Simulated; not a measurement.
# Zr2S3, a composed functional: a self-consistent calculation at fixed positions

Program: an electronic-structure code (development build), plane waves with its own PAW datasets. The cell is disordered. It was generated, and needn't be a real material.

## Input

Lengths are in Å, energies in eV and positions fractional. Keys for the starting density, mixing and convergence are left out.

```yaml
crystal:
  lattice:
    - [4.351279, 0.25742, -0.43932]
    - [-0.601661, 4.673635, -0.342976]
    - [-0.240241, -0.263752, 4.834894]
  atoms:
    - { symbol: Zr, position: [0.039064, 0.19241, 0.128637] }
    - { symbol: Zr, position: [0.61045, 0.402574, 0.615345] }
    - { symbol: S, position: [0.180773, 0.671006, 0.890473] }
    - { symbol: S, position: [0.596729, 0.864316, 0.319783] }
    - { symbol: S, position: [0.111874, 0.733082, 0.421311] }
kpoints:
  mp_grid: { grid: [4, 4, 4], shift: [0.5, 0.0, 0.0] }
magnetization:
  spin_polarized: false
scf:
  occupations: { method: fermi_dirac, width: 0.0169 }
  lower_state_search: "off"
hamiltonian:
  pseudopotentials: { kind: paw }
  xc:
    exchange: { pbe: { weight: 1.0, kappa: 0.702, mu: 0.2577 } }
    correlation: { pbe: { weight: 1.0, beta: 0.0855 } }
basis:
  ecutwfc: 420
```

## Result

- Free energy: -11118.9375 eV per cell, -2223.7875 eV per atom (its zero depends on the PAW datasets)
- Energy extrapolated to zero smearing: -11118.9361 eV per cell
- Valence electrons: 42
- k-points at the start of the run: 32
- Spin: not polarised

Electrons near each atom are the smooth valence density's integral over a sphere (radii in Å: Zr 1.40, S 1.32). The spheres may overlap, only waves up to 11 Å⁻¹ are summed, and the values aren't ionic charges.

| Atom | Electrons |
|---|---|
| Zr 1 | 9.99 |
| Zr 2 | 9.94 |
| S 3 | 5.46 |
| S 4 | 5.49 |
| S 5 | 5.54 |

Long-wave Fourier components of the smooth valence density, as its integral over the cell times exp(-iG·r), in electrons:

| h k l | d, Å | Re | Im |
|---|---|---|---|
| 0 0 1 | 4.750 | -2.79 | -3.80 |
| 0 1 0 | 4.675 | -3.69 | -1.97 |
| 1 0 0 | 4.316 | 3.09 | -0.60 |
| 0 1 -1 | 3.574 | 4.36 | 5.23 |
| 1 0 -1 | 3.486 | 10.2 | 0.52 |
| 1 -1 0 | 3.307 | -0.10 | 0.24 |
| 0 1 1 | 3.133 | 3.48 | -9.96 |
| 1 1 0 | 3.050 | 7.13 | -2.76 |
| 1 0 1 | 2.965 | 5.76 | -9.98 |
| 1 1 -1 | 2.837 | 1.68 | -8.99 |
| 1 -1 -1 | 2.754 | -6.91 | 9.05 |
| 1 -1 1 | 2.676 | 8.12 | 5.28 |
| 0 0 2 | 2.375 | 0.55 | -4.45 |
| 1 1 1 | 2.362 | -5.47 | 1.36 |

This state isn't known to be the ground state.
